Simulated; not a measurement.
# F6In2, r2SCAN: a self-consistent calculation at fixed positions

Program: an electronic-structure code (development build), plane waves with its own PAW datasets. The cell is strained, with displaced atoms. It was generated, and needn't be a real material.

## Input

Lengths are in Å, energies in eV and positions fractional. Keys for the starting density, mixing and convergence are left out.

```yaml
crystal:
  lattice:
    - [1.457448, -4.378597, -0.014013]
    - [-0.026076, 2.392094, -3.956622]
    - [6.24923, 4.328943, 0.033706]
  atoms:
    - { symbol: F, position: [0.799546, 0.700368, 0.757074] }
    - { symbol: F, position: [0.242939, 0.336137, 0.73998] }
    - { symbol: F, position: [0.673319, 0.196278, 0.768115] }
    - { symbol: F, position: [0.167742, 0.29006, 0.245126] }
    - { symbol: F, position: [0.756755, 0.612394, 0.243933] }
    - { symbol: F, position: [0.346712, 0.828328, 0.243168] }
    - { symbol: In, position: [0.959181, 0.976784, 0.001184] }
    - { symbol: In, position: [0.503487, 0.472567, 0.485317] }
kpoints:
  mp_grid: { grid: [5, 5, 3], shift: [0.0, 0.5, 0.5] }
magnetization:
  spin_polarized: false
scf:
  occupations: { method: cold, width: 0.0692 }
  lower_state_search: "off"
hamiltonian:
  pseudopotentials: { kind: paw }
  xc: r2scan
basis:
  ecutwfc: 500
```

## Result

- Free energy: -16079.7970 eV per cell, -2009.9746 eV per atom (its zero depends on the PAW datasets)
- Energy extrapolated to zero smearing: -16079.7970 eV per cell
- Valence electrons: 68
- k-points at the start of the run: 38
- Spin: not polarised

Electrons near each atom are the smooth valence density's integral over a sphere (radii in Å: F 0.96, In 1.40). The spheres may overlap, only waves up to 11 Å⁻¹ are summed, and the values aren't ionic charges.

| Atom | Electrons |
|---|---|
| F 1 | 6.67 |
| F 2 | 6.65 |
| F 3 | 6.68 |
| F 4 | 6.70 |
| F 5 | 6.70 |
| F 6 | 6.67 |
| In 7 | 10.93 |
| In 8 | 10.99 |

Long-wave Fourier components of the smooth valence density, as its integral over the cell times exp(-iG·r), in electrons:

| h k l | d, Å | Re | Im |
|---|---|---|---|
| 0 0 1 | 7.181 | 1.47 | -1.13 |
| 0 1 0 | 3.966 | -6.24 | -1.98 |
| 1 0 0 | 3.965 | -1.17 | 3.32 |
| 1 -1 -1 | 3.904 | -1.65 | 1.01 |
| 0 1 1 | 3.767 | 25.7 | 3.88 |
| 1 -1 0 | 3.766 | 23.2 | -1.58 |
| 1 0 -1 | 3.748 | 25.8 | 2.82 |
| 0 0 2 | 3.590 | -19.4 | 1.21 |
| 1 0 1 | 3.248 | 6.43 | 3.18 |
| 0 1 -1 | 3.237 | 7.81 | 1.69 |
| 1 -1 -2 | 3.170 | 8.29 | 0.42 |
| 1 -1 1 | 2.959 | 0.30 | 2.76 |
| 0 1 2 | 2.934 | 6.39 | 0.60 |
| 1 0 -2 | 2.917 | 3.09 | 3.12 |

This state isn't known to be the ground state.
